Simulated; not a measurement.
# O7Li2Er2La, r2SCAN: a self-consistent calculation at fixed positions

Program: an electronic-structure code (development build), plane waves with its own PAW datasets. The cell is a slab in vacuum. It was generated, and needn't be a real material.

## Input

Lengths are in Å, energies in eV and positions fractional. Keys for the starting density, mixing and convergence are left out.

```yaml
crystal:
  lattice:
    - [10.257807, 0.0, 0.0]
    - [0.840907, -3.958693, 0.0]
    - [0.0, 0.0, 20.31471953]
  atoms:
    - { symbol: O, position: [0.469618, 0.25231, 0.49440078] }
    - { symbol: O, position: [0.642015, 0.676944, 0.57820494] }
    - { symbol: O, position: [0.052976, 0.466637, 0.5379634] }
    - { symbol: Li, position: [0.577648, 0.230247, 0.58158418] }
    - { symbol: Li, position: [0.532256, 0.755982, 0.48507736] }
    - { symbol: O, position: [0.873402, 0.072769, 0.55004887] }
    - { symbol: O, position: [0.83192, 0.580256, 0.45634933] }
    - { symbol: O, position: [0.244159, 0.86873, 0.51703195] }
    - { symbol: O, position: [0.206203, 0.400488, 0.41841582] }
    - { symbol: Er, position: [0.262936, 0.360049, 0.509527] }
    - { symbol: Er, position: [0.841942, 0.586076, 0.5566264] }
    - { symbol: La, position: [0.015625, 0.980642, 0.44131277] }
kpoints:
  mp_grid: { grid: [2, 5, 1], shift: [0.5, 0.5, 0.0] }
magnetization:
  spin_polarized: false
scf:
  occupations: { method: fermi_dirac, width: 0.0732 }
hamiltonian:
  pseudopotentials: { kind: paw }
  xc: r2scan
efield:
  axis: 3
  dipole_correction: true
basis:
  ecutwfc: 500
```

## Result

- Free energy: -34854.9415 eV per cell, -2904.5785 eV per atom (its zero depends on the PAW datasets)
- Energy extrapolated to zero smearing: -34854.8135 eV per cell
- Valence electrons: 103
- k-points at the start of the run: 5
- Spin: not polarised

Electrons near each atom are the smooth valence density's integral over a sphere (radii in Å: O 0.95, Li 1.40, Er 1.40, La 1.40). The spheres may overlap, only waves up to 11 Å⁻¹ are summed, and the values aren't ionic charges.

| Atom | Electrons |
|---|---|
| O 1 | 5.59 |
| O 2 | 5.60 |
| O 3 | 5.60 |
| Li 4 | 2.79 |
| Li 5 | 2.74 |
| O 6 | 5.69 |
| O 7 | 5.58 |
| O 8 | 5.68 |
| O 9 | 5.61 |
| Er 10 | 20.69 |
| Er 11 | 20.57 |
| La 12 | 7.98 |

Long-wave Fourier components of the smooth valence density, as its integral over the cell times exp(-iG·r), in electrons:

| h k l | d, Å | Re | Im |
|---|---|---|---|
| 0 0 1 | 20.315 | -97.3 | 8.14 |
| 0 0 2 | 10.157 | 81.4 | -15.2 |
| 1 0 0 | 10.034 | 19.0 | -3.14 |
| 1 0 1 | 8.996 | -27.1 | 3.50 |
| 1 0 -1 | 8.996 | -7.95 | 5.16 |
| 1 0 2 | 7.138 | 29.8 | -6.91 |
| 1 0 -2 | 7.138 | -3.09 | -8.41 |
| 0 0 3 | 6.772 | -59.3 | 20.4 |
| 1 0 3 | 5.613 | -26.2 | 13.2 |
| 1 0 -3 | 5.613 | 11.5 | 11.8 |
| 0 0 4 | 5.079 | 35.9 | -23.2 |
| 2 0 0 | 5.017 | -20.1 | 15.5 |
| 2 0 1 | 4.871 | 15.5 | -18.1 |
| 2 0 -1 | 4.871 | 23.1 | -12.7 |

This state isn't known to be the ground state.
